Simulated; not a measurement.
# Ti2Lu2K2, PBE: a self-consistent calculation at fixed positions

Program: an electronic-structure code (development build), plane waves with its own PAW datasets. The cell is a known structure type with other elements put in, at an estimated volume. It was generated, and needn't be a real material.

## Input

Lengths are in Å, energies in eV and positions fractional. Keys for the starting density, mixing and convergence are left out.

```yaml
crystal:
  lattice:
    - [4.44348, 0.0, 0.0]
    - [0.0, 4.44348, 0.0]
    - [0.0, 0.0, 8.496252]
  atoms:
    - { symbol: Ti, position: [0.75, 0.25, 0.0] }
    - { symbol: Ti, position: [0.25, 0.75, 0.0] }
    - { symbol: Lu, position: [0.25, 0.25, 0.65] }
    - { symbol: Lu, position: [0.75, 0.75, 0.35] }
    - { symbol: K, position: [0.25, 0.25, 0.222] }
    - { symbol: K, position: [0.75, 0.75, 0.778] }
kpoints:
  mp_grid: { grid: [4, 4, 2], shift: [0.5, 0.5, 0.5] }
magnetization:
  spin_polarized: false
scf:
  occupations: { method: cold, width: 0.0233 }
  lower_state_search: "off"
hamiltonian:
  pseudopotentials: { kind: paw }
  xc: pbe
basis:
  ecutwfc: 420
```

## Result

- Free energy: -37531.4861 eV per cell, -6255.2477 eV per atom (its zero depends on the PAW datasets)
- Energy extrapolated to zero smearing: -37531.4843 eV per cell
- Valence electrons: 92
- k-points at the start of the run: 3
- Spin: not polarised

Electrons near each atom are the smooth valence density's integral over a sphere (radii in Å: Ti 1.40, Lu 1.40, K 1.40). The spheres may overlap, only waves up to 11 Å⁻¹ are summed, and the values aren't ionic charges.

| Atom | Electrons |
|---|---|
| Ti 1 | 10.66 |
| Ti 2 | 10.66 |
| Lu 3 | 22.66 |
| Lu 4 | 22.66 |
| K 5 | 8.10 |
| K 6 | 8.10 |

Long-wave Fourier components of the smooth valence density, as its integral over the cell times exp(-iG·r), in electrons:

| h k l | d, Å | Re | Im |
|---|---|---|---|
| 0 0 1 | 8.496 | -2.50 | 0.00 |
| 0 0 2 | 4.248 | -6.32 | 0.00 |
| 0 1 1 | 3.938 | 19.6 | 0.00 |
| 0 1 -1 | 3.938 | -19.6 | 0.00 |
| 1 0 1 | 3.938 | 19.6 | 0.00 |
| 1 0 -1 | 3.938 | -19.6 | 0.00 |
| 1 1 0 | 3.142 | -30.3 | 0.00 |
| 1 -1 0 | 3.142 | 30.3 | 0.00 |
| 0 1 2 | 3.071 | -36.3 | 0.00 |
| 0 1 -2 | 3.071 | 36.3 | 0.00 |
| 1 0 2 | 3.071 | -36.3 | 0.00 |
| 1 0 -2 | 3.071 | 36.3 | 0.00 |
| 1 1 1 | 2.947 | 32.2 | 0.00 |
| 1 1 -1 | 2.947 | 32.2 | 0.00 |

This state isn't known to be the ground state.
